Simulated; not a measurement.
# H6Cs2Be2HgN2Cl2, PBE: a self-consistent calculation at fixed positions

Program: an electronic-structure code (development build), plane waves with its own PAW datasets. The cell is a stack of two films. It was generated, and needn't be a real material.

## Input

Lengths are in Å, energies in eV and positions fractional. Keys for the starting density, mixing and convergence are left out.

```yaml
crystal:
  lattice:
    - [5.829894, 0.001844, 0.00282]
    - [-0.001712, -5.420106, 0.001386]
    - [0.005858, -0.003102, 12.137251]
  atoms:
    - { symbol: H, position: [0.072602, 0.305385, 0.081967] }
    - { symbol: H, position: [0.564707, 0.145246, 0.510135] }
    - { symbol: Cs, position: [0.577373, 0.529071, 0.160367] }
    - { symbol: Cs, position: [0.07415, 0.932404, 0.432632] }
    - { symbol: H, position: [0.274104, 0.006279, 0.191649] }
    - { symbol: H, position: [0.782028, 0.447909, 0.393711] }
    - { symbol: H, position: [0.369556, 0.447391, 0.3957] }
    - { symbol: H, position: [0.87275, 0.009753, 0.192372] }
    - { symbol: Be, position: [0.079979, 0.098823, 0.153092] }
    - { symbol: Be, position: [0.57797, 0.351266, 0.436648] }
    - { symbol: Hg, position: [0.985741, 0.990326, 0.876647] }
    - { symbol: "N", position: [0.734686, 0.241421, 0.875982] }
    - { symbol: "N", position: [0.239694, 0.742201, 0.873503] }
    - { symbol: Cl, position: [0.230885, 0.243157, 0.695943] }
    - { symbol: Cl, position: [0.733979, 0.745889, 0.700987] }
kpoints:
  mp_grid: { grid: [3, 4, 2], shift: [0.0, 0.5, 0.5] }
magnetization:
  spin_polarized: false
scf:
  occupations: { method: fermi_dirac }
  lower_state_search: "off"
hamiltonian:
  pseudopotentials: { kind: paw }
  xc: pbe
basis:
  ecutwfc: 420
```

## Result

- Free energy: -28352.2455 eV per cell, -1890.1497 eV per atom (its zero depends on the PAW datasets)
- Energy extrapolated to zero smearing: -28352.0143 eV per cell
- Valence electrons: 72
- k-points at the start of the run: 12
- Spin: not polarised

Electrons near each atom are the smooth valence density's integral over a sphere (radii in Å: H 0.66, Cs 1.40, Be 1.31, Hg 1.40, N 1.02, Cl 1.28). The spheres may overlap, only waves up to 11 Å⁻¹ are summed, and the values aren't ionic charges.

| Atom | Electrons |
|---|---|
| H 1 | 0.67 |
| H 2 | 0.64 |
| Cs 3 | 6.68 |
| Cs 4 | 6.68 |
| H 5 | 0.72 |
| H 6 | 0.69 |
| H 7 | 0.69 |
| H 8 | 0.70 |
| Be 9 | 2.34 |
| Be 10 | 2.18 |
| Hg 11 | 18.76 |
| N 12 | 4.29 |
| N 13 | 4.28 |
| Cl 14 | 5.96 |
| Cl 15 | 5.97 |

Long-wave Fourier components of the smooth valence density, as its integral over the cell times exp(-iG·r), in electrons:

| h k l | d, Å | Re | Im |
|---|---|---|---|
| 0 0 1 | 12.137 | 11.6 | 17.2 |
| 0 0 2 | 6.069 | -6.79 | 17.5 |
| 1 0 0 | 5.830 | 17.2 | 1.54 |
| 0 1 0 | 5.420 | 17.1 | 0.34 |
| 1 0 1 | 5.257 | 7.42 | 16.0 |
| 1 0 -1 | 5.253 | 8.22 | -9.39 |
| 0 1 1 | 4.950 | 5.55 | 13.2 |
| 0 1 -1 | 4.948 | 7.14 | -12.9 |
| 1 0 2 | 4.206 | 3.99 | 17.7 |
| 1 0 -2 | 4.202 | 2.65 | -21.0 |
| 0 0 3 | 4.046 | -17.1 | 3.28 |
| 0 1 2 | 4.043 | 0.88 | 17.3 |
| 0 1 -2 | 4.042 | 5.23 | -19.4 |
| 1 -1 0 | 3.971 | 25.2 | -4.96 |

This state isn't known to be the ground state.
